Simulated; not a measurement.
# Er4F12, PBE: a self-consistent calculation at fixed positions

Program: an electronic-structure code (development build), plane waves with its own PAW datasets. The cell is strained, with displaced atoms. It was generated, and needn't be a real material.

## Input

Lengths are in Å, energies in eV and positions fractional. Keys for the starting density, mixing and convergence are left out.

```yaml
crystal:
  lattice:
    - [6.425717, -0.075662, 0.033968]
    - [-0.081545, 6.331536, 0.002051]
    - [0.023417, 0.001312, 4.390846]
  atoms:
    - { symbol: Er, position: [0.386491, 0.266543, 0.051978] }
    - { symbol: Er, position: [0.126872, 0.739429, 0.57478] }
    - { symbol: Er, position: [0.895234, 0.26268, 0.386878] }
    - { symbol: Er, position: [0.599285, 0.738599, 0.901927] }
    - { symbol: F, position: [0.539869, 0.21429, 0.575643] }
    - { symbol: F, position: [0.970725, 0.745506, 0.063439] }
    - { symbol: F, position: [0.01839, 0.282466, 0.925544] }
    - { symbol: F, position: [0.443832, 0.779924, 0.396983] }
    - { symbol: F, position: [0.17195, 0.05631, 0.373252] }
    - { symbol: F, position: [0.33818, 0.917832, 0.917504] }
    - { symbol: F, position: [0.66488, 0.421998, 0.133789] }
    - { symbol: F, position: [0.804805, 0.633734, 0.590198] }
    - { symbol: F, position: [0.817929, 0.948589, 0.612723] }
    - { symbol: F, position: [0.66781, 0.025865, 0.151362] }
    - { symbol: F, position: [0.354176, 0.562128, 0.882736] }
    - { symbol: F, position: [0.155797, 0.423989, 0.377803] }
kpoints:
  mp_grid: { grid: [3, 3, 4], shift: [0.0, 0.5, 0.0] }
magnetization:
  spin_polarized: false
scf:
  occupations: { method: fermi_dirac }
  lower_state_search: "off"
hamiltonian:
  pseudopotentials: { kind: paw }
  xc: pbe
basis:
  ecutwfc: 420
```

## Result

- Free energy: -58064.0074 eV per cell, -3629.0005 eV per atom (its zero depends on the PAW datasets)
- Energy extrapolated to zero smearing: -58062.7424 eV per cell
- Valence electrons: 172
- k-points at the start of the run: 19
- Spin: not polarised

Electrons near each atom are the smooth valence density's integral over a sphere (radii in Å: Er 1.40, F 0.96). The spheres may overlap, only waves up to 11 Å⁻¹ are summed, and the values aren't ionic charges.

| Atom | Electrons |
|---|---|
| Er 1 | 20.13 |
| Er 2 | 20.05 |
| Er 3 | 20.25 |
| Er 4 | 20.51 |
| F 5 | 6.71 |
| F 6 | 6.71 |
| F 7 | 6.74 |
| F 8 | 6.75 |
| F 9 | 6.77 |
| F 10 | 6.81 |
| F 11 | 6.83 |
| F 12 | 6.82 |
| F 13 | 6.75 |
| F 14 | 6.75 |
| F 15 | 6.91 |
| F 16 | 6.86 |

Long-wave Fourier components of the smooth valence density, as the integral over the cell of the density times exp(-iG·r), in electrons:

| h k l | d, Å | Re | Im |
|---|---|---|---|
| 1 0 0 | 6.424 | -3.44 | -1.97 |
| 0 1 0 | 6.330 | -2.28 | 3.62 |
| 1 -1 0 | 4.566 | -3.16 | 5.70 |
| 1 1 0 | 4.454 | -1.52 | -1.68 |
| 0 0 1 | 4.391 | 1.77 | -3.40 |
| 1 0 1 | 3.643 | -36.9 | -8.54 |
| 0 1 1 | 3.609 | -38.3 | -4.47 |
| 1 0 -1 | 3.607 | -39.9 | 4.82 |
| 0 1 -1 | 3.606 | 29.0 | -2.25 |
| 2 0 0 | 3.212 | 7.58 | 0.50 |
| 1 -1 1 | 3.176 | 28.6 | 6.61 |
| 0 2 0 | 3.165 | -53.2 | 5.35 |
| 1 -1 -1 | 3.154 | 27.5 | -5.52 |
| 1 1 1 | 3.139 | -25.4 | -3.39 |

This state isn't known to be the ground state. Spin polarisation was switched off, and a magnetic state may lie much lower.
